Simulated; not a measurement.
# Mg6Pt2Pb2F2Cl2, PBE: a self-consistent calculation at fixed positions

Program: an electronic-structure code (development build), plane waves with its own PAW datasets. The cell is a stack of two films. It was generated, and needn't be a real material.

## Input

Lengths are in Å, energies in eV and positions fractional. Keys for the starting density, mixing and convergence are left out.

```yaml
crystal:
  lattice:
    - [4.286947, 0.047648, 0.04929]
    - [0.085389, 7.717364, -0.067249]
    - [0.099687, -0.075894, 8.765263]
  atoms:
    - { symbol: Mg, position: [0.775558, 0.076804, 0.435518] }
    - { symbol: Mg, position: [0.800675, 0.581313, 0.399953] }
    - { symbol: Pt, position: [0.267012, 0.068565, 0.263337] }
    - { symbol: Pt, position: [0.835605, 0.575682, 0.079861] }
    - { symbol: Mg, position: [0.283175, 0.401979, 0.250637] }
    - { symbol: Mg, position: [0.792262, 0.881877, 0.080568] }
    - { symbol: Mg, position: [0.321453, 0.742754, 0.25093] }
    - { symbol: Mg, position: [0.813599, 0.249053, 0.07745] }
    - { symbol: Pb, position: [0.592643, 0.328553, 0.648047] }
    - { symbol: Pb, position: [0.13008, 0.925088, 0.847978] }
    - { symbol: F, position: [0.648534, 0.798844, 0.641961] }
    - { symbol: F, position: [0.139568, 0.487436, 0.843481] }
    - { symbol: Cl, position: [0.148348, 0.113996, 0.655794] }
    - { symbol: Cl, position: [0.660792, 0.127725, 0.847296] }
kpoints:
  mp_grid: { grid: [4, 3, 2], shift: [0.5, 0.0, 0.0] }
magnetization:
  spin_polarized: false
scf:
  occupations: { method: fermi_dirac }
  lower_state_search: "off"
hamiltonian:
  pseudopotentials: { kind: paw }
  xc: pbe
basis:
  ecutwfc: 420
```

## Result

- Free energy: -64174.7939 eV per cell, -4583.9139 eV per atom (its zero depends on the PAW datasets)
- Energy extrapolated to zero smearing: -64174.7111 eV per cell
- Valence electrons: 152
- k-points at the start of the run: 12
- Spin: not polarised

Electrons near each atom are the smooth valence density's integral over a sphere (radii in Å: Mg 1.40, Pt 1.40, Pb 1.40, F 0.96, Cl 1.28). The spheres may overlap, only waves up to 11 Å⁻¹ are summed, and the values aren't ionic charges.

| Atom | Electrons |
|---|---|
| Mg 1 | 9.05 |
| Mg 2 | 8.89 |
| Pt 3 | 17.02 |
| Pt 4 | 16.97 |
| Mg 5 | 9.12 |
| Mg 6 | 9.36 |
| Mg 7 | 9.17 |
| Mg 8 | 9.15 |
| Pb 9 | 12.08 |
| Pb 10 | 12.19 |
| F 11 | 6.60 |
| F 12 | 6.58 |
| Cl 13 | 6.53 |
| Cl 14 | 6.53 |

Long-wave Fourier components of the smooth valence density, as its integral over the cell times exp(-iG·r), in electrons:

| h k l | d, Å | Re | Im |
|---|---|---|---|
| 0 0 1 | 8.762 | 13.0 | -19.9 |
| 0 1 0 | 7.715 | 8.80 | -6.06 |
| 0 1 -1 | 5.842 | -10.7 | 3.87 |
| 0 1 1 | 5.740 | 1.49 | 14.2 |
| 0 0 2 | 4.381 | -19.5 | -9.93 |
| 1 0 0 | 4.285 | 8.61 | 12.3 |
| 1 0 1 | 3.885 | 10.8 | 1.11 |
| 0 2 0 | 3.857 | 14.3 | -9.00 |
| 0 1 -2 | 3.839 | -5.14 | -5.19 |
| 1 0 -1 | 3.815 | 23.6 | 4.20 |
| 1 1 0 | 3.783 | -3.75 | -5.64 |
| 0 1 2 | 3.781 | -9.21 | 13.9 |
| 1 -1 0 | 3.711 | 2.44 | -16.9 |
| 0 2 -1 | 3.554 | 22.7 | 13.0 |

This state isn't known to be the ground state.
